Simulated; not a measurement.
# Ba2In4Ir2, a composed functional: a self-consistent calculation at fixed positions

Program: an electronic-structure code (development build), plane waves with its own PAW datasets. The cell matches entry 7222797 of the Crystallography Open Database, at 1.007 times its volume per atom.

## Input

Lengths are in Å, energies in eV and positions fractional. Keys for the starting density, mixing and convergence are left out.

```yaml
crystal:
  lattice:
    - [4.443947, 0.0, 0.0]
    - [2.221973, -5.770715, 0.0]
    - [0.0, 0.0, -8.079903]
  atoms:
    - { symbol: Ba, position: [0.05421, 0.89158, 0.75] }
    - { symbol: Ba, position: [0.94579, 0.10842, 0.25] }
    - { symbol: In, position: [0.33619, 0.32762, 0.94503] }
    - { symbol: In, position: [0.66381, 0.67238, 0.44503] }
    - { symbol: In, position: [0.66381, 0.67238, 0.05497] }
    - { symbol: In, position: [0.33619, 0.32762, 0.55497] }
    - { symbol: Ir, position: [0.78136, 0.43728, 0.75] }
    - { symbol: Ir, position: [0.21864, 0.56272, 0.25] }
kpoints:
  mp_grid: { grid: [3, 2, 1], shift: [0, 0, 0] }
magnetization:
  spin_polarized: false
scf:
  occupations: { method: fermi_dirac, width: 0.1324 }
hamiltonian:
  pseudopotentials: { kind: paw }
  xc:
    exchange: pbe
    correlation: pbe
    exx: [{ coeff: 0.344, omega: 0.539 }, { coeff: 0.087 }]
basis:
  ecutwfc: 420
```

## Result

The hybrid ran on the mesh above. Its free energy and density were then corrected to a 4×3×3 mesh, by adding the change that a PBE run showed between the two meshes.

- Free energy: -58199.9715 eV per cell, -7274.9964 eV per atom (its zero depends on the PAW datasets)
- Valence electrons: 106
- k-points at the start of the run: 4
- Spin: not polarised

Electrons near each atom are the smooth valence density's integral over a sphere (radii in Å: Ba 1.40, In 1.40, Ir 1.40). The spheres may overlap, only waves up to 11 Å⁻¹ are summed, and the values aren't ionic charges.

| Atom | Electrons |
|---|---|
| Ba 1 | 7.40 |
| Ba 2 | 7.40 |
| In 3 | 11.53 |
| In 4 | 11.53 |
| In 5 | 11.53 |
| In 6 | 11.53 |
| Ir 7 | 16.01 |
| Ir 8 | 16.01 |

Long-wave Fourier components of the smooth valence density, as its integral over the cell times exp(-iG·r), in electrons:

| h k l | d, Å | Re | Im |
|---|---|---|---|
| 0 1 0 | 5.771 | -36.7 | 0.00 |
| 0 1 1 | 4.696 | 14.9 | 0.00 |
| 0 1 -1 | 4.696 | -14.9 | 0.00 |
| 1 0 0 | 4.147 | -4.47 | 0.00 |
| 1 1 0 | 4.147 | -4.48 | 0.00 |
| 0 0 2 | 4.040 | -6.98 | 0.00 |
| 1 0 1 | 3.689 | -10.0 | 0.00 |
| 1 0 -1 | 3.689 | 10.0 | 0.00 |
| 1 1 1 | 3.689 | 10.0 | 0.00 |
| 1 1 -1 | 3.689 | -10.0 | 0.00 |
| 0 1 2 | 3.309 | 2.26 | 0.00 |
| 0 1 -2 | 3.309 | 2.26 | 0.00 |
| 1 2 0 | 2.909 | 21.8 | 0.00 |
| 1 -1 0 | 2.909 | 21.9 | 0.00 |

This state isn't known to be the ground state.
